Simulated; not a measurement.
# Cu2Y2Ge2, PBEsol: a self-consistent calculation at fixed positions

Program: an electronic-structure code (development build), plane waves with its own PAW datasets. The cell is a known structure type with other elements put in, then strained and with its atoms displaced. It was generated, and needn't be a real material.

## Input

Lengths are in Å, energies in eV and positions fractional. Keys for the starting density, mixing and convergence are left out.

```yaml
crystal:
  lattice:
    - [2.178783, 3.774167, -0.000148]
    - [-2.178288, 3.773882, 0.001918]
    - [-0.00345, 0.001707, 7.27971]
  atoms:
    - { symbol: Cu, position: [0.310722, 0.360539, 0.686012] }
    - { symbol: Cu, position: [0.654489, 0.669565, 0.242758] }
    - { symbol: "Y", position: [0.042515, 0.942832, 0.979103] }
    - { symbol: "Y", position: [0.982532, 0.060491, 0.529855] }
    - { symbol: Ge, position: [0.364047, 0.332053, 0.242971] }
    - { symbol: Ge, position: [0.671865, 0.653087, 0.777389] }
kpoints:
  mp_grid: { grid: [5, 5, 3], shift: [0.0, 0.0, 0.5] }
magnetization:
  spin_polarized: false
scf:
  occupations: { method: fermi_dirac }
  lower_state_search: "off"
hamiltonian:
  pseudopotentials: { kind: paw }
  xc: pbesol
basis:
  ecutwfc: 420
```

## Result

- Free energy: -29277.9728 eV per cell, -4879.6621 eV per atom (its zero depends on the PAW datasets)
- Energy extrapolated to zero smearing: -29277.9427 eV per cell
- Valence electrons: 88
- k-points at the start of the run: 38
- Spin: not polarised

Electrons near each atom are the smooth valence density's integral over a sphere (radii in Å: Cu 1.40, Y 1.40, Ge 1.40). The spheres may overlap, only waves up to 11 Å⁻¹ are summed, and the values aren't ionic charges.

| Atom | Electrons |
|---|---|
| Cu 1 | 18.68 |
| Cu 2 | 18.57 |
| Y 3 | 8.87 |
| Y 4 | 8.91 |
| Ge 5 | 13.01 |
| Ge 6 | 13.13 |

Long-wave Fourier components of the smooth valence density, as the integral over the cell of the density times exp(-iG·r), in electrons:

| h k l | d, Å | Re | Im |
|---|---|---|---|
| 0 0 1 | 7.280 | -3.37 | 1.38 |
| 1 1 0 | 3.774 | -10.4 | -0.84 |
| 1 0 0 | 3.774 | -14.4 | -1.25 |
| 0 1 0 | 3.773 | -17.3 | 1.06 |
| 0 0 2 | 3.640 | -35.2 | -10.8 |
| 0 1 1 | 3.352 | 9.33 | 9.92 |
| 1 1 1 | 3.351 | -5.18 | -4.16 |
| 1 0 -1 | 3.351 | -8.42 | -2.03 |
| 1 1 -1 | 3.350 | 8.78 | -5.77 |
| 1 0 1 | 3.349 | 9.54 | 12.4 |
| 0 1 -1 | 3.349 | -4.64 | 11.1 |
| 0 1 2 | 2.621 | 18.9 | 1.35 |
| 1 0 -2 | 2.621 | 39.9 | -6.67 |
| 1 1 2 | 2.620 | 35.8 | 5.89 |

This state isn't known to be the ground state.
